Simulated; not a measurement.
# VP2, a composed functional: a self-consistent calculation at fixed positions

Program: an electronic-structure code (development build), plane waves with its own PAW datasets. The cell is a crystal's, with a point defect. It was generated, and needn't be a real material.

## Input

Lengths are in Å, energies in eV and positions fractional. Keys for the starting density, mixing and convergence are left out.

```yaml
crystal:
  lattice:
    - [-0.030701, 3.170322, 0.09828]
    - [3.26421, -0.030701, 0.002138]
    - [1.613095, 1.401627, -5.35721]
  atoms:
    - { symbol: V, position: [0.731308, 0.201694, 0.498808] }
    - { symbol: P, position: [0.476333, 0.478879, 0.995518] }
    - { symbol: P, position: [0.277216, 0.713212, 0.487748] }
kpoints:
  mp_grid: { grid: [6, 6, 4], shift: [0.5, 0.0, 0.0] }
magnetization:
  spin_polarized: false
scf:
  occupations: { method: fermi_dirac }
  lower_state_search: "off"
hamiltonian:
  pseudopotentials: { kind: paw }
  xc: { exchange: { slater: 0.4, rpw86: 0.6 }, correlation: lyp }
basis:
  ecutwfc: 420
```

## Result

- Free energy: -4387.3220 eV per cell, -1462.4407 eV per atom (its zero depends on the PAW datasets)
- Energy extrapolated to zero smearing: -4387.2635 eV per cell
- Valence electrons: 23
- k-points at the start of the run: 72
- Spin: not polarised

Electrons near each atom are the smooth valence density's integral over a sphere (radii in Å: V 1.40, P 1.39). The spheres may overlap, only waves up to 11 Å⁻¹ are summed, and the values aren't ionic charges.

| Atom | Electrons |
|---|---|
| V 1 | 12.57 |
| P 2 | 3.92 |
| P 3 | 4.99 |

Long-wave Fourier components of the smooth valence density, as its integral over the cell times exp(-iG·r), in electrons:

| h k l | d, Å | Re | Im |
|---|---|---|---|
| 0 0 1 | 5.400 | -11.1 | -0.26 |
| 0 1 0 | 3.126 | 0.31 | -6.54 |
| 0 1 1 | 3.122 | -3.86 | 6.02 |
| 1 0 0 | 3.090 | -3.14 | 6.32 |
| 1 0 1 | 2.988 | -0.34 | -6.77 |
| 0 0 2 | 2.700 | 10.5 | 0.41 |
| 1 0 -1 | 2.454 | 0.15 | -6.13 |
| 0 1 -1 | 2.421 | -2.76 | 5.59 |
| 0 1 2 | 2.415 | 0.97 | -5.86 |
| 1 0 2 | 2.307 | -1.63 | 5.61 |
| 1 -1 0 | 2.294 | -6.42 | 1.52 |
| 1 1 1 | 2.251 | -5.86 | -2.55 |
| 1 -1 -1 | 2.145 | 7.03 | -1.44 |
| 1 1 0 | 2.112 | 6.39 | 2.61 |

This state isn't known to be the ground state.
